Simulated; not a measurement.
# Sb8Os2, PBE: a self-consistent calculation at fixed positions

Program: an electronic-structure code (development build), plane waves with its own PAW datasets. The cell is a known structure type with other elements put in, then strained and with its atoms displaced. It was generated, and needn't be a real material.

## Input

Lengths are in Å, energies in eV and positions fractional. Keys for the starting density, mixing and convergence are left out.

```yaml
crystal:
  lattice:
    - [4.859862, -1.8e-05, -0.000859]
    - [-1.8e-05, 4.858904, -0.000443]
    - [-0.001798, -0.000927, 10.166744]
  atoms:
    - { symbol: Sb, position: [0.034276, 0.9293, 0.972678] }
    - { symbol: Sb, position: [0.476578, 0.464421, 0.993577] }
    - { symbol: Sb, position: [0.008763, 0.490779, 0.456295] }
    - { symbol: Sb, position: [0.520311, 0.040461, 0.533818] }
    - { symbol: Os, position: [0.009514, 0.606299, 0.169632] }
    - { symbol: Os, position: [0.511643, 0.994343, 0.876475] }
    - { symbol: Sb, position: [0.041546, 0.032565, 0.290025] }
    - { symbol: Sb, position: [0.476332, 0.468585, 0.285251] }
    - { symbol: Sb, position: [0.535892, 0.528208, 0.696102] }
    - { symbol: Sb, position: [0.007129, 0.932224, 0.688472] }
kpoints:
  mp_grid: { grid: [4, 4, 2], shift: [0.5, 0.5, 0.0] }
magnetization:
  spin_polarized: false
scf:
  occupations: { method: fermi_dirac }
  lower_state_search: "off"
hamiltonian:
  pseudopotentials: { kind: paw }
  xc: pbe
basis:
  ecutwfc: 420
```

## Result

- Free energy: -74638.8753 eV per cell, -7463.8875 eV per atom (its zero depends on the PAW datasets)
- Energy extrapolated to zero smearing: -74638.7807 eV per cell
- Valence electrons: 152
- k-points at the start of the run: 16
- Spin: not polarised

Electrons near each atom are the smooth valence density's integral over a sphere (radii in Å: Sb 1.40, Os 1.40). The spheres may overlap, only waves up to 11 Å⁻¹ are summed, and the values aren't ionic charges.

| Atom | Electrons |
|---|---|
| Sb 1 | 13.30 |
| Sb 2 | 13.14 |
| Sb 3 | 13.12 |
| Sb 4 | 13.09 |
| Os 5 | 15.02 |
| Os 6 | 14.88 |
| Sb 7 | 13.28 |
| Sb 8 | 13.19 |
| Sb 9 | 13.10 |
| Sb 10 | 13.11 |

Long-wave Fourier components of the smooth valence density, as its integral over the cell times exp(-iG·r), in electrons:

| h k l | d, Å | Re | Im |
|---|---|---|---|
| 0 0 1 | 10.167 | 2.14 | -1.58 |
| 0 0 2 | 5.083 | -1.48 | 3.31 |
| 1 0 0 | 4.860 | -0.09 | -5.94 |
| 0 1 0 | 4.859 | 0.68 | 9.45 |
| 1 0 -1 | 4.385 | 3.77 | 18.6 |
| 0 1 -1 | 4.384 | 7.41 | -14.3 |
| 1 0 1 | 4.384 | -11.5 | -26.8 |
| 0 1 1 | 4.384 | -1.77 | 30.9 |
| 1 0 -2 | 3.513 | -9.40 | 7.88 |
| 0 1 -2 | 3.513 | -3.91 | -16.1 |
| 1 0 2 | 3.512 | -2.79 | -8.32 |
| 0 1 2 | 3.512 | 14.2 | 5.72 |
| 1 -1 0 | 3.436 | 17.4 | -17.6 |
| 1 1 0 | 3.436 | 17.8 | 15.4 |

This state isn't known to be the ground state.
